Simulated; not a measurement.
# Li2B2H8, LDA: a self-consistent calculation at fixed positions

Program: an electronic-structure code (development build), plane waves with its own PAW datasets. The cell is strained, with displaced atoms. It was generated, and needn't be a real material.

## Input

Lengths are in Å, energies in eV and positions fractional. Keys for the starting density, mixing and convergence are left out.

```yaml
crystal:
  lattice:
    - [2.140729, 3.734027, 0.019625]
    - [-2.164828, 3.747941, -0.020945]
    - [0.06604, -0.001241, 6.851336]
  atoms:
    - { symbol: Li, position: [0.339104, 0.341589, 0.98776] }
    - { symbol: Li, position: [0.658336, 0.668413, 0.50093] }
    - { symbol: B, position: [0.32142, 0.326565, 0.5817] }
    - { symbol: B, position: [0.671702, 0.666095, 0.079692] }
    - { symbol: H, position: [0.31613, 0.341797, 0.417907] }
    - { symbol: H, position: [0.667808, 0.656569, 0.916014] }
    - { symbol: H, position: [0.185089, 0.213552, 0.620386] }
    - { symbol: H, position: [0.798889, 0.398336, 0.124967] }
    - { symbol: H, position: [0.600646, 0.206541, 0.624971] }
    - { symbol: H, position: [0.795811, 0.813329, 0.123964] }
    - { symbol: H, position: [0.203585, 0.601455, 0.624931] }
    - { symbol: H, position: [0.416344, 0.802262, 0.127825] }
kpoints:
  mp_grid: { grid: [5, 5, 3], shift: [0.5, 0.0, 0.5] }
magnetization:
  spin_polarized: false
scf:
  occupations: { method: fermi_dirac, width: 0.0146 }
  lower_state_search: "off"
hamiltonian:
  pseudopotentials: { kind: paw }
  xc: lda
basis:
  ecutwfc: 420
```

## Result

- Free energy: -827.3212 eV per cell, -68.9434 eV per atom (its zero depends on the PAW datasets)
- Energy extrapolated to zero smearing: -827.3212 eV per cell
- Valence electrons: 20
- k-points at the start of the run: 38
- Spin: not polarised

Electrons near each atom are the smooth valence density's integral over a sphere (radii in Å: Li 1.40, B 1.15, H 0.66). The spheres may overlap, only waves up to 11 Å⁻¹ are summed, and the values aren't ionic charges.

| Atom | Electrons |
|---|---|
| Li 1 | 2.34 |
| Li 2 | 2.35 |
| B 3 | 4.34 |
| B 4 | 4.36 |
| H 5 | 0.82 |
| H 6 | 0.82 |
| H 7 | 0.97 |
| H 8 | 0.88 |
| H 9 | 0.85 |
| H 10 | 0.87 |
| H 11 | 0.87 |
| H 12 | 0.94 |

Long-wave Fourier components of the smooth valence density, as its integral over the cell times exp(-iG·r), in electrons:

| h k l | d, Å | Re | Im |
|---|---|---|---|
| 0 0 1 | 6.850 | -0.01 | 0.21 |
| 0 1 0 | 3.742 | -5.17 | -0.02 |
| 1 1 0 | 3.741 | -5.10 | -0.11 |
| 1 0 0 | 3.721 | -4.94 | -0.01 |
| 0 0 2 | 3.425 | 6.50 | -6.14 |
| 0 1 -1 | 3.307 | -2.43 | 2.22 |
| 1 0 1 | 3.292 | 2.19 | 2.22 |
| 1 1 -1 | 3.284 | 2.46 | -1.65 |
| 1 1 1 | 3.283 | -2.05 | -1.75 |
| 0 1 1 | 3.261 | 2.24 | 1.81 |
| 1 0 -1 | 3.248 | -2.50 | 2.18 |
| 0 1 -2 | 2.548 | -2.81 | -0.52 |
| 1 0 2 | 2.541 | -2.32 | 0.56 |
| 1 1 -2 | 2.527 | -2.20 | -0.79 |

This state isn't known to be the ground state.
